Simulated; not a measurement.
# AsCd, PBE: a self-consistent calculation at fixed positions

Program: an electronic-structure code (development build), plane waves with its own PAW datasets. The cell is a known structure type with other elements put in, then strained and with its atoms displaced. It was generated, and needn't be a real material.

## Input

Lengths are in Å, energies in eV and positions fractional. Keys for the starting density, mixing and convergence are left out.

```yaml
crystal:
  lattice:
    - [-0.053435, 2.640948, 2.842172]
    - [2.70522, -0.024132, 2.812869]
    - [2.726602, 2.633026, -0.045513]
  atoms:
    - { symbol: As, position: [0.564065, 0.457476, 0.471924] }
    - { symbol: Cd, position: [0.047414, 0.976812, 0.992805] }
kpoints:
  mp_grid: { grid: [6, 6, 6], shift: [0.5, 0.0, 0.0] }
magnetization:
  spin_polarized: false
scf:
  occupations: { method: fermi_dirac }
  lower_state_search: "off"
hamiltonian:
  pseudopotentials: { kind: paw }
  xc: pbe
basis:
  ecutwfc: 420
```

## Result

- Free energy: -13110.2185 eV per cell, -6555.1093 eV per atom (its zero depends on the PAW datasets)
- Energy extrapolated to zero smearing: -13110.2021 eV per cell
- Valence electrons: 35
- k-points at the start of the run: 108
- Spin: not polarised

Electrons near each atom are the smooth valence density's integral over a sphere (radii in Å: As 1.40, Cd 1.40). The spheres may overlap, only waves up to 11 Å⁻¹ are summed, and the values aren't ionic charges.

| Atom | Electrons |
|---|---|
| As 1 | 14.03 |
| Cd 2 | 18.83 |

Long-wave Fourier components of the smooth valence density, as its integral over the cell times exp(-iG·r), in electrons:

| h k l | d, Å | Re | Im |
|---|---|---|---|
| 1 0 0 | 3.202 | 3.74 | 0.00 |
| 0 0 1 | 3.188 | 3.68 | -1.20 |
| 0 1 0 | 3.160 | 3.73 | -0.73 |
| 1 1 1 | 3.122 | 3.42 | -1.90 |
| 1 1 0 | 2.849 | 22.4 | -3.27 |
| 0 1 1 | 2.742 | 20.8 | 6.41 |
| 1 0 1 | 2.649 | 20.8 | -5.11 |
| 1 0 -1 | 2.003 | 14.7 | -7.02 |
| 1 2 1 | 1.950 | 15.6 | 2.45 |
| 0 1 -1 | 1.946 | 15.8 | 1.52 |
| 2 1 1 | 1.934 | 14.6 | -5.92 |
| 1 -1 0 | 1.917 | 13.2 | -7.98 |
| 1 1 2 | 1.894 | 15.1 | 0.92 |
| 1 1 -1 | 1.714 | 1.57 | 0.40 |

This state isn't known to be the ground state.
